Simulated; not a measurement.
# NS2Cl6Sb, PBEsol: a self-consistent calculation at fixed positions

Program: an electronic-structure code (development build), plane waves with its own PAW datasets. The cell is a crystal's, with a point defect. It was generated, and needn't be a real material.

## Input

Lengths are in Å, energies in eV and positions fractional. Keys for the starting density, mixing and convergence are left out.

```yaml
crystal:
  lattice:
    - [-0.063103, -0.023374, 7.141749]
    - [4.70396, -4.013131, 3.54256]
    - [4.815364, 4.069444, -3.625558]
  atoms:
    - { symbol: "N", position: [0.998394, 0.495715, 0.490581] }
    - { symbol: S, position: [0.199682, 0.308642, 0.680937] }
    - { symbol: S, position: [0.819743, 0.694867, 0.323244] }
    - { symbol: Cl, position: [0.291203, 0.726, 0.296918] }
    - { symbol: Cl, position: [0.704608, 0.296351, 0.713277] }
    - { symbol: Cl, position: [0.98619, 0.010587, 0.997229] }
    - { symbol: Cl, position: [0.243725, 0.180252, 0.176907] }
    - { symbol: Cl, position: [0.257353, 0.807925, 0.814267] }
    - { symbol: Sb, position: [0.74509, 0.19419, 0.182944] }
    - { symbol: Cl, position: [0.765863, 0.83469, 0.838226] }
kpoints:
  mp_grid: { grid: [4, 3, 3], shift: [0.0, 0.0, 0.0] }
magnetization:
  spin_polarized: false
scf:
  occupations: { method: fermi_dirac }
  lower_state_search: "off"
hamiltonian:
  pseudopotentials: { kind: paw }
  xc: pbesol
total_charge: 1
basis:
  ecutwfc: 420
```

## Result

- Free energy: -14918.9024 eV per cell, -1491.8902 eV per atom (its zero depends on the PAW datasets)
- Energy extrapolated to zero smearing: -14918.8184 eV per cell
- Valence electrons: 73
- k-points at the start of the run: 19
- Spin: not polarised

Electrons near each atom are the smooth valence density's integral over a sphere (radii in Å: N 1.02, S 1.32, Cl 1.28, Sb 1.40). The spheres may overlap, only waves up to 11 Å⁻¹ are summed, and the values aren't ionic charges.

| Atom | Electrons |
|---|---|
| N 1 | 5.38 |
| S 2 | 5.70 |
| S 3 | 5.83 |
| Cl 4 | 6.00 |
| Cl 5 | 6.01 |
| Cl 6 | 6.12 |
| Cl 7 | 5.99 |
| Cl 8 | 6.00 |
| Sb 9 | 12.63 |
| Cl 10 | 6.00 |

Long-wave Fourier components of the smooth valence density, as its integral over the cell times exp(-iG·r), in electrons:

| h k l | d, Å | Re | Im |
|---|---|---|---|
| 0 0 1 | 6.186 | 7.33 | -6.21 |
| 0 1 0 | 6.115 | 7.28 | -6.69 |
| 1 0 -1 | 5.761 | -2.84 | 4.41 |
| 1 1 0 | 5.665 | 10.4 | 2.88 |
| 1 1 -1 | 5.362 | 12.0 | 5.95 |
| 1 0 0 | 5.328 | 10.0 | 6.38 |
| 0 1 1 | 4.759 | 9.84 | -4.90 |
| 0 1 -1 | 4.029 | 19.5 | -0.73 |
| 1 0 -2 | 3.597 | 5.34 | -3.55 |
| 2 1 -1 | 3.570 | -0.52 | 0.41 |
| 1 -1 -1 | 3.558 | 4.66 | -3.50 |
| 1 1 1 | 3.540 | 10.7 | -2.44 |
| 1 2 0 | 3.523 | 10.6 | -3.24 |
| 1 1 -2 | 3.321 | -8.46 | 2.84 |

This state isn't known to be the ground state.
